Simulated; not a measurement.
# Pt4In2Ce4, r2SCAN: a self-consistent calculation at fixed positions

Program: an electronic-structure code (development build), plane waves with its own PAW datasets. The cell is a known structure type with other elements put in, at an estimated volume. It was generated, and needn't be a real material.

## Input

Lengths are in Å, energies in eV and positions fractional. Keys for the starting density, mixing and convergence are left out.

```yaml
crystal:
  lattice:
    - [5.130621, 2.993029, 0.0]
    - [5.130621, -2.993029, 0.0]
    - [1.890515, 0.0, -8.079299]
  atoms:
    - { symbol: Pt, position: [0.27382, 0.99836, 0.99744] }
    - { symbol: Pt, position: [0.00164, 0.72618, 0.50256] }
    - { symbol: Pt, position: [0.72618, 0.00164, 0.00256] }
    - { symbol: Pt, position: [0.99836, 0.27382, 0.49744] }
    - { symbol: In, position: [0.1312, 0.8688, 0.75] }
    - { symbol: In, position: [0.8688, 0.1312, 0.25] }
    - { symbol: Ce, position: [0.49302, 0.21062, 0.64778] }
    - { symbol: Ce, position: [0.78938, 0.50698, 0.85222] }
    - { symbol: Ce, position: [0.50698, 0.78938, 0.35222] }
    - { symbol: Ce, position: [0.21062, 0.49302, 0.14778] }
kpoints:
  mp_grid: { grid: [4, 4, 3], shift: [0.0, 0.0, 0.5] }
magnetization:
  spin_polarized: false
scf:
  occupations: { method: methfessel_paxton, width: 0.0408 }
  lower_state_search: standard
hamiltonian:
  pseudopotentials: { kind: paw }
  xc: r2scan
basis:
  ecutwfc: 500
```

## Result

- Free energy: -87738.1235 eV per cell, -8773.8124 eV per atom (its zero depends on the PAW datasets)
- Energy extrapolated to zero smearing: -87738.1227 eV per cell
- Valence electrons: 146
- k-points at the start of the run: 17
- Spin: not polarised

Electrons near each atom are the smooth valence density's integral over a sphere (radii in Å: Pt 1.40, In 1.40, Ce 1.40). The spheres may overlap, only waves up to 11 Å⁻¹ are summed, and the values aren't ionic charges.

| Atom | Electrons |
|---|---|
| Pt 1 | 17.01 |
| Pt 2 | 17.01 |
| Pt 3 | 17.01 |
| Pt 4 | 17.01 |
| In 5 | 11.64 |
| In 6 | 11.64 |
| Ce 7 | 9.23 |
| Ce 8 | 9.23 |
| Ce 9 | 9.23 |
| Ce 10 | 9.23 |

Long-wave Fourier components of the smooth valence density, as the integral over the cell of the density times exp(-iG·r), in electrons:

| h k l | d, Å | Re | Im |
|---|---|---|---|
| 0 1 0 | 5.135 | 27.5 | 0.00 |
| 1 0 0 | 5.135 | 27.5 | 0.00 |
| 1 1 0 | 4.996 | 3.23 | 0.00 |
| 0 1 1 | 4.583 | 17.9 | 0.00 |
| 1 0 1 | 4.583 | -17.9 | 0.00 |
| 0 1 -1 | 4.121 | 25.5 | 0.00 |
| 1 0 -1 | 4.121 | -25.5 | 0.00 |
| 0 0 2 | 4.040 | 27.7 | 0.00 |
| 1 1 2 | 3.563 | 0.43 | 0.00 |
| 0 1 2 | 3.373 | 1.70 | 0.00 |
| 1 0 2 | 3.373 | 1.70 | 0.00 |
| 0 1 -2 | 3.008 | 18.3 | 0.00 |
| 1 0 -2 | 3.008 | 18.3 | 0.00 |
| 1 -1 0 | 2.993 | -11.8 | 0.00 |

This state isn't known to be the ground state. Spin polarisation was switched off, and a magnetic state may lie much lower.
